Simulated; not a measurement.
# O3PbTi, r2SCAN: a self-consistent calculation at fixed positions

Program: an electronic-structure code (development build), plane waves with its own PAW datasets. The cell is strained, with displaced atoms. It was generated, and needn't be a real material.

## Input

Lengths are in Å, energies in eV and positions fractional. Keys for the starting density, mixing and convergence are left out.

```yaml
crystal:
  lattice:
    - [3.93494335, -0.00620631, 0.01027447]
    - [-0.00620631, 3.97863156, 0.03809667]
    - [0.01088216, 0.04034993, 4.13835604]
  atoms:
    - { symbol: O, position: [0.50728189, 0.99988259, 0.61341466] }
    - { symbol: O, position: [0.98446976, 0.49871234, 0.59205457] }
    - { symbol: O, position: [0.51767208, 0.4979509, 0.12435306] }
    - { symbol: Pb, position: [0.99266931, 0.98921902, 0.01920821] }
    - { symbol: Ti, position: [0.50884482, 0.52045828, 0.50592071] }
kpoints:
  mp_grid: { grid: [5, 5, 4], shift: [0.5, 0.5, 0.5] }
magnetization:
  spin_polarized: true
scf:
  occupations: { method: fermi_dirac }
hamiltonian:
  pseudopotentials: { kind: paw }
  xc: r2scan
basis:
  ecutwfc: 500
```

## Result

- Free energy: -16135.1458 eV per cell, -3227.0292 eV per atom (its zero depends on the PAW datasets)
- Energy extrapolated to zero smearing: -16135.1458 eV per cell
- Valence electrons: 44
- k-points at the start of the run: 50
- Spin: collinear, with every site's spin moment under 0.01 μB

Electrons near each atom are the smooth valence density's integral over a sphere (radii in Å: O 0.95, Pb 1.40, Ti 1.40). The spheres may overlap, only waves up to 11 Å⁻¹ are summed, and the values aren't ionic charges.

| Atom | Electrons |
|---|---|
| O 1 | 5.70 |
| O 2 | 5.72 |
| O 3 | 5.89 |
| Pb 4 | 11.77 |
| Ti 5 | 12.62 |

Long-wave Fourier components of the smooth valence density, as the integral over the cell of the density times exp(-iG·r), in electrons:

| h k l | d, Å | Re | Im |
|---|---|---|---|
| 0 0 1 | 4.138 | -3.96 | 1.77 |
| 0 1 0 | 3.978 | -4.30 | 1.64 |
| 1 0 0 | 3.935 | -4.33 | 2.22 |
| 0 1 1 | 2.896 | 11.3 | 2.04 |
| 1 0 1 | 2.859 | 10.5 | 1.22 |
| 1 0 -1 | 2.844 | 10.4 | -1.72 |
| 0 1 -1 | 2.840 | 11.1 | -2.86 |
| 1 -1 0 | 2.802 | 9.35 | -0.39 |
| 1 1 0 | 2.793 | 9.20 | -1.18 |
| 1 1 1 | 2.334 | 8.22 | -5.89 |
| 1 -1 -1 | 2.331 | 8.46 | 6.79 |
| 1 -1 1 | 2.310 | 7.78 | -8.13 |
| 1 1 -1 | 2.297 | 8.08 | 8.98 |
| 0 0 2 | 2.069 | 11.1 | -10.8 |

This state isn't known to be the ground state.
